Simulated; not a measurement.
# Mg2Ge2O6, PBE: a self-consistent calculation at fixed positions

Program: an electronic-structure code (development build), plane waves with its own PAW datasets. The cell matches entry 9003753 of the Crystallography Open Database, at 1.005 times its volume per atom.

## Input

Lengths are in Å, energies in eV and positions fractional. Keys for the starting density, mixing and convergence are left out.

```yaml
crystal:
  lattice:
    - [2.472493, 4.282483, 0.0]
    - [-2.472493, 4.282483, 0.0]
    - [-2.472493, 1.427491, 4.587945]
  atoms:
    - { symbol: Mg, position: [0.359, 0.282, 0.077] }
    - { symbol: Mg, position: [0.641, 0.718, 0.923] }
    - { symbol: Ge, position: [0.15363, 0.69274, 0.46089] }
    - { symbol: Ge, position: [0.84637, 0.30726, 0.53911] }
    - { symbol: O, position: [0.5606, 0.2231, 0.7308] }
    - { symbol: O, position: [0.2163, 0.8298, 0.7308] }
    - { symbol: O, position: [0.9539, 0.4855, 0.7308] }
    - { symbol: O, position: [0.4394, 0.7769, 0.2692] }
    - { symbol: O, position: [0.7837, 0.1702, 0.2692] }
    - { symbol: O, position: [0.0461, 0.5145, 0.2692] }
kpoints:
  mp_grid: { grid: [5, 5, 4], shift: [0.0, 0.0, 0.5] }
magnetization:
  spin_polarized: false
scf:
  occupations: { method: fermi_dirac, width: 0.052 }
  lower_state_search: "off"
hamiltonian:
  pseudopotentials: { kind: paw }
  xc: pbe
basis:
  ecutwfc: 420
```

## Result

- Free energy: -15848.2552 eV per cell, -1584.8255 eV per atom (its zero depends on the PAW datasets)
- Energy extrapolated to zero smearing: -15848.2552 eV per cell
- Valence electrons: 84
- k-points at the start of the run: 50
- Spin: not polarised

Electrons near each atom are the smooth valence density's integral over a sphere (radii in Å: Mg 1.40, Ge 1.40, O 0.95). The spheres may overlap, only waves up to 11 Å⁻¹ are summed, and the values aren't ionic charges.

| Atom | Electrons |
|---|---|
| Mg 1 | 9.63 |
| Mg 2 | 9.63 |
| Ge 3 | 14.54 |
| Ge 4 | 14.54 |
| O 5 | 5.82 |
| O 6 | 5.82 |
| O 7 | 5.82 |
| O 8 | 5.82 |
| O 9 | 5.82 |
| O 10 | 5.82 |

Long-wave Fourier components of the smooth valence density, as its integral over the cell times exp(-iG·r), in electrons:

| h k l | d, Å | Re | Im |
|---|---|---|---|
| 0 0 1 | 4.588 | -11.4 | 0.00 |
| 1 1 0 | 4.089 | 4.85 | 0.00 |
| 0 1 1 | 4.089 | 4.85 | 0.00 |
| 1 0 0 | 4.089 | 4.85 | 0.00 |
| 0 1 0 | 3.636 | -13.8 | 0.00 |
| 1 1 1 | 3.636 | -13.8 | 0.00 |
| 1 0 -1 | 3.636 | -13.8 | 0.00 |
| 0 1 2 | 2.682 | -23.4 | 0.00 |
| 1 0 1 | 2.682 | -23.4 | 0.00 |
| 1 1 -1 | 2.682 | -23.4 | 0.00 |
| 1 2 1 | 2.473 | 18.9 | 0.00 |
| 2 1 0 | 2.473 | 18.9 | 0.00 |
| 1 -1 -1 | 2.473 | 18.9 | 0.00 |
| 1 1 2 | 2.316 | 4.24 | 0.00 |

This state isn't known to be the ground state.
